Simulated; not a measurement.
# Ga3Mg3La3, r2SCAN: a self-consistent calculation at fixed positions

Program: an electronic-structure code (development build), plane waves with its own PAW datasets. The cell is a known structure type with other elements put in, at an estimated volume. It was generated, and needn't be a real material.

## Input

Lengths are in Å, energies in eV and positions fractional. Keys for the starting density, mixing and convergence are left out.

```yaml
crystal:
  lattice:
    - [3.732776, 6.465355, 0.0]
    - [-3.732776, 6.465355, 0.0]
    - [0.0, 0.0, 4.510872]
  atoms:
    - { symbol: Ga, position: [0.0, 0.0, 0.0] }
    - { symbol: Ga, position: [0.3333, 0.3334, 0.5] }
    - { symbol: Ga, position: [0.6667, 0.6666, 0.5] }
    - { symbol: Mg, position: [0.7572, 0.2428, 0.5] }
    - { symbol: Mg, position: [0.2428, 0.0, 0.5] }
    - { symbol: Mg, position: [0.0, 0.7572, 0.5] }
    - { symbol: La, position: [0.4224, 0.5776, 0.0] }
    - { symbol: La, position: [0.5776, 0.0, 0.0] }
    - { symbol: La, position: [0.0, 0.4224, 0.0] }
kpoints:
  mp_grid: { grid: [3, 3, 4], shift: [0.0, 0.0, 0.5] }
magnetization:
  spin_polarized: false
scf:
  occupations: { method: fermi_dirac }
  lower_state_search: "off"
hamiltonian:
  pseudopotentials: { kind: paw }
  xc: r2scan
basis:
  ecutwfc: 500
```

## Result

- Free energy: -35948.9103 eV per cell, -3994.3234 eV per atom (its zero depends on the PAW datasets)
- Energy extrapolated to zero smearing: -35948.8699 eV per cell
- Valence electrons: 102
- k-points at the start of the run: 8
- Spin: not polarised

Electrons near each atom are the smooth valence density's integral over a sphere (radii in Å: Ga 1.40, Mg 1.40, La 1.40). The spheres may overlap, only waves up to 11 Å⁻¹ are summed, and the values aren't ionic charges.

| Atom | Electrons |
|---|---|
| Ga 1 | 12.10 |
| Ga 2 | 12.16 |
| Ga 3 | 12.16 |
| Mg 4 | 8.95 |
| Mg 5 | 8.95 |
| Mg 6 | 8.95 |
| La 7 | 8.25 |
| La 8 | 8.25 |
| La 9 | 8.25 |

Long-wave Fourier components of the smooth valence density, as its integral over the cell times exp(-iG·r), in electrons:

| h k l | d, Å | Re | Im |
|---|---|---|---|
| 0 1 0 | 6.465 | 3.24 | 0.00 |
| 1 1 0 | 6.465 | 3.25 | 0.00 |
| 1 0 0 | 6.465 | 3.25 | 0.00 |
| 0 0 1 | 4.511 | -15.8 | 0.00 |
| 1 2 0 | 3.733 | 17.1 | -5.17 |
| 1 -1 0 | 3.733 | 17.1 | -5.17 |
| 2 1 0 | 3.733 | 17.1 | 5.17 |
| 0 1 1 | 3.699 | 7.75 | 0.00 |
| 0 1 -1 | 3.699 | 7.75 | 0.00 |
| 1 1 1 | 3.699 | 7.74 | 0.00 |
| 1 1 -1 | 3.699 | 7.74 | 0.00 |
| 1 0 1 | 3.699 | 7.74 | 0.00 |
| 1 0 -1 | 3.699 | 7.74 | 0.00 |
| 0 2 0 | 3.233 | 2.12 | 0.00 |

This state isn't known to be the ground state.
